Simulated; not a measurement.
# Ti4N4Br4, LDA: a self-consistent calculation at fixed positions

Program: an electronic-structure code (development build), plane waves with its own PAW datasets. The cell is strained, with displaced atoms. It was generated, and needn't be a real material.

## Input

Lengths are in Å, energies in eV and positions fractional. Keys for the starting density, mixing and convergence are left out.

```yaml
crystal:
  lattice:
    - [3.86648, 3.333981, -0.006276]
    - [-3.878066, 3.347567, 0.026657]
    - [-0.034937, 0.025352, 8.186173]
  atoms:
    - { symbol: Ti, position: [0.242183, 0.250093, 0.089367] }
    - { symbol: Ti, position: [0.73983, 0.754519, 0.082268] }
    - { symbol: Ti, position: [0.74119, 0.253626, 0.911072] }
    - { symbol: Ti, position: [0.284948, 0.769289, 0.922118] }
    - { symbol: "N", position: [0.006792, 0.982503, 0.948174] }
    - { symbol: "N", position: [0.485577, 0.474605, 0.953505] }
    - { symbol: "N", position: [0.476457, 0.016327, 0.063274] }
    - { symbol: "N", position: [0.005205, 0.479098, 0.034566] }
    - { symbol: Br, position: [0.015938, 0.012366, 0.335579] }
    - { symbol: Br, position: [0.491049, 0.474632, 0.338174] }
    - { symbol: Br, position: [0.506027, 0.977606, 0.648907] }
    - { symbol: Br, position: [0.989983, 0.513467, 0.7008] }
kpoints:
  mp_grid: { grid: [4, 4, 3], shift: [0.5, 0.0, 0.0] }
magnetization:
  spin_polarized: false
scf:
  occupations: { method: fermi_dirac }
  lower_state_search: "off"
hamiltonian:
  pseudopotentials: { kind: paw }
  xc: lda
basis:
  ecutwfc: 420
```

## Result

- Free energy: -22088.0116 eV per cell, -1840.6676 eV per atom (its zero depends on the PAW datasets)
- Energy extrapolated to zero smearing: -22088.0100 eV per cell
- Valence electrons: 96
- k-points at the start of the run: 24
- Spin: not polarised

Electrons near each atom are the smooth valence density's integral over a sphere (radii in Å: Ti 1.40, N 1.02, Br 1.40). The spheres may overlap, only waves up to 11 Å⁻¹ are summed, and the values aren't ionic charges.

| Atom | Electrons |
|---|---|
| Ti 1 | 12.25 |
| Ti 2 | 11.37 |
| Ti 3 | 11.79 |
| Ti 4 | 11.90 |
| N 5 | 4.96 |
| N 6 | 5.08 |
| N 7 | 5.09 |
| N 8 | 5.01 |
| Br 9 | 6.06 |
| Br 10 | 6.05 |
| Br 11 | 6.02 |
| Br 12 | 6.15 |

Long-wave Fourier components of the smooth valence density, as the integral over the cell of the density times exp(-iG·r), in electrons:

| h k l | d, Å | Re | Im |
|---|---|---|---|
| 0 0 1 | 8.186 | 43.9 | 0.03 |
| 0 1 0 | 5.067 | 1.25 | -1.42 |
| 1 0 0 | 5.050 | -2.69 | -1.49 |
| 0 1 1 | 4.329 | -2.31 | -1.71 |
| 1 0 -1 | 4.300 | 1.46 | -1.40 |
| 1 0 1 | 4.296 | -2.78 | -0.66 |
| 0 1 -1 | 4.289 | 1.37 | 0.43 |
| 0 0 2 | 4.093 | 21.5 | 0.88 |
| 1 -1 0 | 3.872 | 0.21 | -0.23 |
| 1 -1 -1 | 3.512 | -0.69 | 24.2 |
| 1 -1 1 | 3.489 | -0.34 | -23.9 |
| 1 1 0 | 3.341 | -0.63 | -2.59 |
| 0 1 2 | 3.200 | 2.24 | -1.05 |
| 1 0 -2 | 3.181 | -1.75 | -1.79 |

This state isn't known to be the ground state.
